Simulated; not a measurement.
# RbHgI3, a composed functional: a self-consistent calculation at fixed positions

Program: an electronic-structure code (development build), plane waves with its own PAW datasets. The cell is a known structure type with other elements put in, at an estimated volume, with no exact symmetry. It was generated, and needn't be a real material.

## Input

Lengths are in Å, energies in eV and positions fractional. Keys for the starting density, mixing and convergence are left out.

```yaml
crystal:
  lattice:
    - [5.40251563, 0.01023022, -0.04554893]
    - [0.01023022, 5.50978445, 0.04050411]
    - [-0.04554893, 0.04050411, 5.59038976]
  atoms:
    - { symbol: Rb, position: [0.999418, 0.998353, 0.940253] }
    - { symbol: Hg, position: [0.511502, 0.548085, 0.467944] }
    - { symbol: I, position: [0.970377, 0.480926, 0.520169] }
    - { symbol: I, position: [0.533884, 0.959264, 0.478882] }
    - { symbol: I, position: [0.463631, 0.485178, 0.995063] }
kpoints:
  mp_grid: { grid: [4, 3, 3], shift: [0.0, 0.5, 0.5] }
magnetization:
  spin_polarized: false
scf:
  occupations: { method: fermi_dirac }
  lower_state_search: "off"
hamiltonian:
  pseudopotentials: { kind: paw }
  xc:
    exchange: { pbe: { weight: 1.0, kappa: 1.156, mu: 0.2194 } }
    correlation: lyp
basis:
  ecutwfc: 420
```

## Result

- Free energy: -39620.2242 eV per cell, -7924.0448 eV per atom (its zero depends on the PAW datasets)
- Energy extrapolated to zero smearing: -39620.2066 eV per cell
- Valence electrons: 80
- k-points at the start of the run: 19
- Spin: not polarised

Electrons near each atom are the smooth valence density's integral over a sphere (radii in Å: Rb 1.40, Hg 1.40, I 1.40). The spheres may overlap, only waves up to 11 Å⁻¹ are summed, and the values aren't ionic charges.

| Atom | Electrons |
|---|---|
| Rb 1 | 7.45 |
| Hg 2 | 19.07 |
| I 3 | 15.29 |
| I 4 | 15.46 |
| I 5 | 15.24 |

Long-wave Fourier components of the smooth valence density, as its integral over the cell times exp(-iG·r), in electrons:

| h k l | d, Å | Re | Im |
|---|---|---|---|
| 0 0 1 | 5.589 | -24.5 | -0.54 |
| 0 1 0 | 5.509 | -24.1 | 5.70 |
| 1 0 0 | 5.402 | -24.0 | 3.65 |
| 0 1 1 | 3.953 | 8.51 | -5.74 |
| 1 0 -1 | 3.917 | 7.14 | -16.4 |
| 0 1 -1 | 3.895 | 5.46 | -8.40 |
| 1 1 0 | 3.865 | 6.82 | -5.68 |
| 1 0 1 | 3.853 | 7.73 | -0.92 |
| 1 -1 0 | 3.850 | 8.73 | 9.68 |
| 1 -1 -1 | 3.204 | 21.1 | -4.96 |
| 1 1 -1 | 3.181 | 23.7 | 12.1 |
| 1 1 1 | 3.176 | 22.3 | 11.4 |
| 1 -1 1 | 3.138 | 23.2 | -6.20 |
| 0 0 2 | 2.795 | 41.4 | 7.88 |

This state isn't known to be the ground state.
